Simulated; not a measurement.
# Zn2V4O8, a composed functional: a self-consistent calculation at fixed positions

Program: an electronic-structure code (development build), plane waves with its own PAW datasets. The cell is strained, with displaced atoms. It was generated, and needn't be a real material.

## Input

Lengths are in Å, energies in eV and positions fractional. Keys for the starting density, mixing and convergence are left out.

```yaml
crystal:
  lattice:
    - [0.073394, 4.050457, 4.195833]
    - [4.36203, 0.02498, 4.244246]
    - [4.414759, 4.1516, -0.027749]
  atoms:
    - { symbol: Zn, position: [0.000564, 0.994588, 0.001791] }
    - { symbol: Zn, position: [0.24379, 0.24353, 0.260882] }
    - { symbol: V, position: [0.609438, 0.626111, 0.626826] }
    - { symbol: V, position: [0.115056, 0.636073, 0.61337] }
    - { symbol: V, position: [0.632867, 0.613119, 0.134054] }
    - { symbol: V, position: [0.636674, 0.133968, 0.601894] }
    - { symbol: O, position: [0.380135, 0.400264, 0.372926] }
    - { symbol: O, position: [0.409977, 0.850065, 0.85789] }
    - { symbol: O, position: [0.385444, 0.393115, 0.850619] }
    - { symbol: O, position: [0.862261, 0.415727, 0.863724] }
    - { symbol: O, position: [0.845032, 0.388243, 0.359319] }
    - { symbol: O, position: [0.857897, 0.862065, 0.87709] }
    - { symbol: O, position: [0.37331, 0.840569, 0.392024] }
    - { symbol: O, position: [0.867313, 0.864487, 0.398209] }
kpoints:
  mp_grid: { grid: [4, 4, 4], shift: [0.0, 0.5, 0.0] }
magnetization:
  spin_polarized: false
scf:
  occupations: { method: fermi_dirac }
  lower_state_search: "off"
hamiltonian:
  pseudopotentials: { kind: paw }
  xc:
    exchange: { pbe: { weight: 1.0, kappa: 0.514, mu: 0.1505 } }
    correlation: pbe
basis:
  ecutwfc: 420
```

## Result

- Free energy: -22617.3011 eV per cell, -1615.5215 eV per atom (its zero depends on the PAW datasets)
- Energy extrapolated to zero smearing: -22617.0757 eV per cell
- Valence electrons: 124
- k-points at the start of the run: 32
- Spin: not polarised

Electrons near each atom are the smooth valence density's integral over a sphere (radii in Å: Zn 1.40, V 1.40, O 0.95). The spheres may overlap, only waves up to 11 Å⁻¹ are summed, and the values aren't ionic charges.

| Atom | Electrons |
|---|---|
| Zn 1 | 11.73 |
| Zn 2 | 11.79 |
| V 3 | 12.91 |
| V 4 | 12.95 |
| V 5 | 13.17 |
| V 6 | 12.67 |
| O 7 | 5.72 |
| O 8 | 5.69 |
| O 9 | 5.67 |
| O 10 | 5.70 |
| O 11 | 5.79 |
| O 12 | 5.68 |
| O 13 | 5.74 |
| O 14 | 5.73 |

Long-wave Fourier components of the smooth valence density, as the integral over the cell of the density times exp(-iG·r), in electrons:

| h k l | d, Å | Re | Im |
|---|---|---|---|
| 0 0 1 | 4.945 | -9.16 | 4.53 |
| 1 1 1 | 4.898 | -7.93 | -7.34 |
| 0 1 0 | 4.862 | -9.03 | 9.10 |
| 1 0 0 | 4.787 | -6.48 | 8.10 |
| 0 1 1 | 4.350 | -2.89 | 0.34 |
| 1 1 0 | 4.233 | 3.41 | -0.49 |
| 1 0 1 | 4.087 | 1.45 | 0.21 |
| 1 2 1 | 3.042 | 17.6 | 2.38 |
| 1 0 -1 | 3.026 | 16.9 | 2.15 |
| 1 1 2 | 3.024 | 16.6 | 4.43 |
| 0 1 -1 | 2.968 | 17.3 | 0.04 |
| 1 -1 0 | 2.935 | 17.2 | -0.74 |
| 2 1 1 | 2.913 | 17.2 | -4.18 |
| 0 1 2 | 2.624 | 20.2 | 16.8 |

This state isn't known to be the ground state.
